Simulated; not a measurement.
# OCH4, PBE: a self-consistent calculation at fixed positions

Program: an electronic-structure code (development build), plane waves with its own PAW datasets. The system is an isolated atom, molecule or cluster in a periodic box.

## Input

Lengths are in Å, energies in eV and positions fractional. Keys for the starting density, mixing and convergence are left out.

```yaml
crystal:
  lattice:
    - [10.508696, 0.0, 0.0]
    - [0.0, 10.344988, 0.0]
    - [0.0, 0.0, 10.49054]
  atoms:
    - { symbol: O, position: [0.436231324, 0.412091727, 0.498429545] }
    - { symbol: C, position: [0.53349793, 0.49293483, 0.513647872] }
    - { symbol: H, position: [0.405672015, 0.445777747, 0.406374099] }
    - { symbol: H, position: [0.487166, 0.587908273, 0.555638137] }
    - { symbol: H, position: [0.594327985, 0.469747891, 0.593625901] }
    - { symbol: H, position: [0.578176926, 0.541278766, 0.430495777] }
kpoints:
  mp_grid: { grid: [1, 1, 1], shift: [0.0, 0.0, 0.0] }
magnetization:
  spin_polarized: false
scf:
  occupations: { method: fixed }
  lower_state_search: "off"
hamiltonian:
  pseudopotentials: { kind: paw }
  xc: pbe
basis:
  ecutwfc: 420
```

## Result

- Free energy: -880.9685 eV per cell, -146.8281 eV per atom (its zero depends on the PAW datasets)
- Valence electrons: 14
- k-points at the start of the run: 1
- Spin: not polarised

Electrons near each atom are the smooth valence density's integral over a sphere (radii in Å: O 0.95, C 1.06, H 0.66). The spheres may overlap, only waves up to 11 Å⁻¹ are summed, and the values aren't ionic charges.

| Atom | Electrons |
|---|---|
| O 1 | 5.96 |
| C 2 | 4.94 |
| H 3 | 0.82 |
| H 4 | 0.81 |
| H 5 | 0.89 |
| H 6 | 0.86 |

Long-wave Fourier components of the smooth valence density, as its integral over the cell times exp(-iG·r), in electrons:

| h k l | d, Å | Re | Im |
|---|---|---|---|
| 1 0 0 | 10.509 | -12.5 | -1.13 |
| 0 0 1 | 10.491 | -13.1 | 0.33 |
| 0 1 0 | 10.345 | -12.3 | -3.07 |
| 1 0 1 | 7.424 | 11.4 | 0.83 |
| 1 0 -1 | 7.424 | 12.1 | 1.49 |
| 1 1 0 | 7.372 | 9.68 | 3.41 |
| 1 -1 0 | 7.372 | 12.3 | -1.94 |
| 0 1 1 | 7.366 | 11.3 | 2.66 |
| 0 1 -1 | 7.366 | 11.6 | 3.27 |
| 1 1 1 | 6.032 | -8.56 | -2.90 |
| 1 1 -1 | 6.032 | -9.49 | -3.85 |
| 1 -1 1 | 6.032 | -11.4 | 1.93 |
| 1 -1 -1 | 6.032 | -11.7 | 1.68 |
| 2 0 0 | 5.254 | 8.77 | 1.93 |

This state isn't known to be the ground state.
